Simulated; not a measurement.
# Ga4Ba, PBE: a self-consistent calculation at fixed positions

Program: an electronic-structure code (development build), plane waves with its own PAW datasets. The cell is strained, with displaced atoms. It was generated, and needn't be a real material.

## Input

Lengths are in Å, energies in eV and positions fractional. Keys for the starting density, mixing and convergence are left out.

```yaml
crystal:
  lattice:
    - [-0.056921, 4.636633, -0.018572]
    - [4.549984, -0.056921, 0.019405]
    - [2.223531, 2.31187, -5.46085]
  atoms:
    - { symbol: Ga, position: [0.782922, 0.263854, 0.485041] }
    - { symbol: Ga, position: [0.260696, 0.754145, 0.479606] }
    - { symbol: Ga, position: [0.388341, 0.363107, 0.242831] }
    - { symbol: Ga, position: [0.61305, 0.624433, 0.7507] }
    - { symbol: Ba, position: [0.000472, 0.98943, 0.00578] }
kpoints:
  mp_grid: { grid: [4, 4, 4], shift: [0.0, 0.0, 0.5] }
magnetization:
  spin_polarized: false
scf:
  occupations: { method: fermi_dirac }
  lower_state_search: "off"
hamiltonian:
  pseudopotentials: { kind: paw }
  xc: pbe
basis:
  ecutwfc: 420
```

## Result

- Free energy: -21083.9008 eV per cell, -4216.7802 eV per atom (its zero depends on the PAW datasets)
- Energy extrapolated to zero smearing: -21083.8792 eV per cell
- Valence electrons: 62
- k-points at the start of the run: 32
- Spin: not polarised

Electrons near each atom are the smooth valence density's integral over a sphere (radii in Å: Ga 1.40, Ba 1.40). The spheres may overlap, only waves up to 11 Å⁻¹ are summed, and the values aren't ionic charges.

| Atom | Electrons |
|---|---|
| Ga 1 | 11.97 |
| Ga 2 | 11.97 |
| Ga 3 | 12.10 |
| Ga 4 | 11.99 |
| Ba 5 | 7.36 |

Long-wave Fourier components of the smooth valence density, as the integral over the cell of the density times exp(-iG·r), in electrons:

| h k l | d, Å | Re | Im |
|---|---|---|---|
| 0 0 1 | 5.461 | -15.2 | -2.78 |
| 1 0 1 | 4.279 | -10.5 | -0.40 |
| 1 0 0 | 4.255 | -9.18 | -0.14 |
| 0 1 0 | 4.212 | -9.61 | -0.16 |
| 0 1 1 | 4.187 | -9.37 | -0.72 |
| 1 -1 0 | 3.288 | 3.83 | 0.44 |
| 1 1 1 | 3.207 | 3.88 | 2.69 |
| 1 0 2 | 2.874 | 17.9 | 0.40 |
| 0 1 -1 | 2.854 | 15.9 | 0.51 |
| 1 0 -1 | 2.852 | 13.3 | 0.06 |
| 1 -1 1 | 2.831 | 19.0 | 0.26 |
| 0 1 2 | 2.831 | 13.2 | 0.71 |
| 1 -1 -1 | 2.802 | 22.5 | -3.58 |
| 1 1 0 | 2.766 | 20.6 | -3.11 |

This state isn't known to be the ground state.
